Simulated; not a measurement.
# AgCd2Au, PBE: a self-consistent calculation at fixed positions

Program: an electronic-structure code (development build), plane waves with its own PAW datasets. The cell is strained, with displaced atoms. It was generated, and needn't be a real material.

## Input

Lengths are in Å, energies in eV and positions fractional. Keys for the starting density, mixing and convergence are left out.

```yaml
crystal:
  lattice:
    - [-0.05572, 3.27016, 3.44267]
    - [3.509207, 0.009333, 3.377617]
    - [3.552347, 3.248247, -0.033807]
  atoms:
    - { symbol: Ag, position: [0.99286, 0.968305, 0.99316] }
    - { symbol: Cd, position: [0.266647, 0.226381, 0.27444] }
    - { symbol: Cd, position: [0.760212, 0.780562, 0.716176] }
    - { symbol: Au, position: [0.498285, 0.491906, 0.501281] }
kpoints:
  mp_grid: { grid: [5, 5, 5], shift: [0.5, 0.0, 0.5] }
magnetization:
  spin_polarized: false
scf:
  occupations: { method: fermi_dirac }
  lower_state_search: "off"
hamiltonian:
  pseudopotentials: { kind: paw }
  xc: pbe
basis:
  ecutwfc: 420
```

## Result

- Free energy: -37249.1496 eV per cell, -9312.2874 eV per atom (its zero depends on the PAW datasets)
- Energy extrapolated to zero smearing: -37249.1255 eV per cell
- Valence electrons: 78
- k-points at the start of the run: 63
- Spin: not polarised

Electrons near each atom are the smooth valence density's integral over a sphere (radii in Å: Ag 1.40, Cd 1.40, Au 1.40). The spheres may overlap, only waves up to 11 Å⁻¹ are summed, and the values aren't ionic charges.

| Atom | Electrons |
|---|---|
| Ag 1 | 18.02 |
| Cd 2 | 18.73 |
| Cd 3 | 18.74 |
| Au 4 | 17.79 |

Long-wave Fourier components of the smooth valence density, as its integral over the cell times exp(-iG·r), in electrons:

| h k l | d, Å | Re | Im |
|---|---|---|---|
| 1 0 0 | 3.986 | -0.07 | 0.57 |
| 0 0 1 | 3.951 | -5.12 | 0.59 |
| 1 1 1 | 3.906 | 1.04 | 3.35 |
| 0 1 0 | 3.890 | 5.59 | 2.08 |
| 0 1 1 | 3.558 | -2.73 | 3.74 |
| 1 1 0 | 3.426 | -2.31 | 7.22 |
| 1 0 1 | 3.254 | -1.87 | 2.74 |
| 1 0 -1 | 2.503 | 43.4 | -2.41 |
| 1 2 1 | 2.434 | 41.0 | 3.68 |
| 1 -1 0 | 2.405 | 41.5 | -3.35 |
| 1 1 2 | 2.397 | 40.8 | 2.74 |
| 2 1 1 | 2.370 | 40.6 | 0.37 |
| 0 1 -1 | 2.349 | 39.6 | 1.05 |
| 1 -1 -1 | 2.140 | 1.27 | -1.56 |

This state isn't known to be the ground state.
